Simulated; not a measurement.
# Si4Ir4Ca3, r2SCAN: a self-consistent calculation at fixed positions

Program: an electronic-structure code (development build), plane waves with its own PAW datasets. The cell is strained, with displaced atoms. It was generated, and needn't be a real material.

## Input

Lengths are in Å, energies in eV and positions fractional. Keys for the starting density, mixing and convergence are left out.

```yaml
crystal:
  lattice:
    - [-3.738673, 3.793674, 3.738082]
    - [3.719326, -3.75496, 3.680022]
    - [3.707945, 3.724233, -3.699368]
  atoms:
    - { symbol: Si, position: [0.629244, 0.626278, 0.592343] }
    - { symbol: Si, position: [0.375557, 0.005024, 0.038106] }
    - { symbol: Si, position: [0.012064, 0.010594, 0.383437] }
    - { symbol: Si, position: [0.993714, 0.371348, 0.001273] }
    - { symbol: Ir, position: [0.2801, 0.286663, 0.293245] }
    - { symbol: Ir, position: [0.718371, 0.007635, 0.06181] }
    - { symbol: Ir, position: [0.017029, 0.032084, 0.773297] }
    - { symbol: Ir, position: [0.025172, 0.707768, 0.003618] }
    - { symbol: Ca, position: [0.9893, 0.417678, 0.524355] }
    - { symbol: Ca, position: [0.531437, 0.017744, 0.484743] }
    - { symbol: Ca, position: [0.53327, 0.529221, 0.014801] }
kpoints:
  mp_grid: { grid: [4, 4, 4], shift: [0.0, 0.5, 0.5] }
magnetization:
  spin_polarized: false
scf:
  occupations: { method: fermi_dirac }
  lower_state_search: "off"
hamiltonian:
  pseudopotentials: { kind: paw }
  xc: r2scan
basis:
  ecutwfc: 500
```

## Result

- Free energy: -55823.6989 eV per cell, -5074.8817 eV per atom (its zero depends on the PAW datasets)
- Energy extrapolated to zero smearing: -55823.6317 eV per cell
- Valence electrons: 114
- k-points at the start of the run: 32
- Spin: not polarised

Electrons near each atom are the smooth valence density's integral over a sphere (radii in Å: Si 1.40, Ir 1.40, Ca 1.40). The spheres may overlap, only waves up to 11 Å⁻¹ are summed, and the values aren't ionic charges.

| Atom | Electrons |
|---|---|
| Si 1 | 3.76 |
| Si 2 | 4.19 |
| Si 3 | 3.86 |
| Si 4 | 4.23 |
| Ir 5 | 16.42 |
| Ir 6 | 16.34 |
| Ir 7 | 16.25 |
| Ir 8 | 16.38 |
| Ca 9 | 8.69 |
| Ca 10 | 8.55 |
| Ca 11 | 8.51 |

Long-wave Fourier components of the smooth valence density, as its integral over the cell times exp(-iG·r), in electrons:

| h k l | d, Å | Re | Im |
|---|---|---|---|
| 1 0 0 | 5.308 | 16.7 | -0.11 |
| 1 -1 0 | 5.305 | 13.4 | 6.62 |
| 1 0 -1 | 5.262 | 14.9 | -7.10 |
| 0 0 1 | 5.262 | 18.8 | -6.63 |
| 0 1 -1 | 5.253 | 14.8 | 12.1 |
| 0 1 0 | 5.235 | 15.9 | -7.29 |
| 1 -1 1 | 3.759 | 7.19 | -2.96 |
| 1 -1 -1 | 3.713 | 1.54 | -4.47 |
| 1 1 -1 | 3.709 | 1.33 | -1.56 |
| 2 -1 0 | 3.078 | -12.3 | -18.7 |
| 2 -1 -1 | 3.056 | -7.03 | -21.1 |
| 2 0 -1 | 3.055 | -4.79 | -28.3 |
| 1 0 1 | 3.055 | -0.67 | 22.0 |
| 1 -2 1 | 3.051 | -1.29 | 30.0 |

This state isn't known to be the ground state.
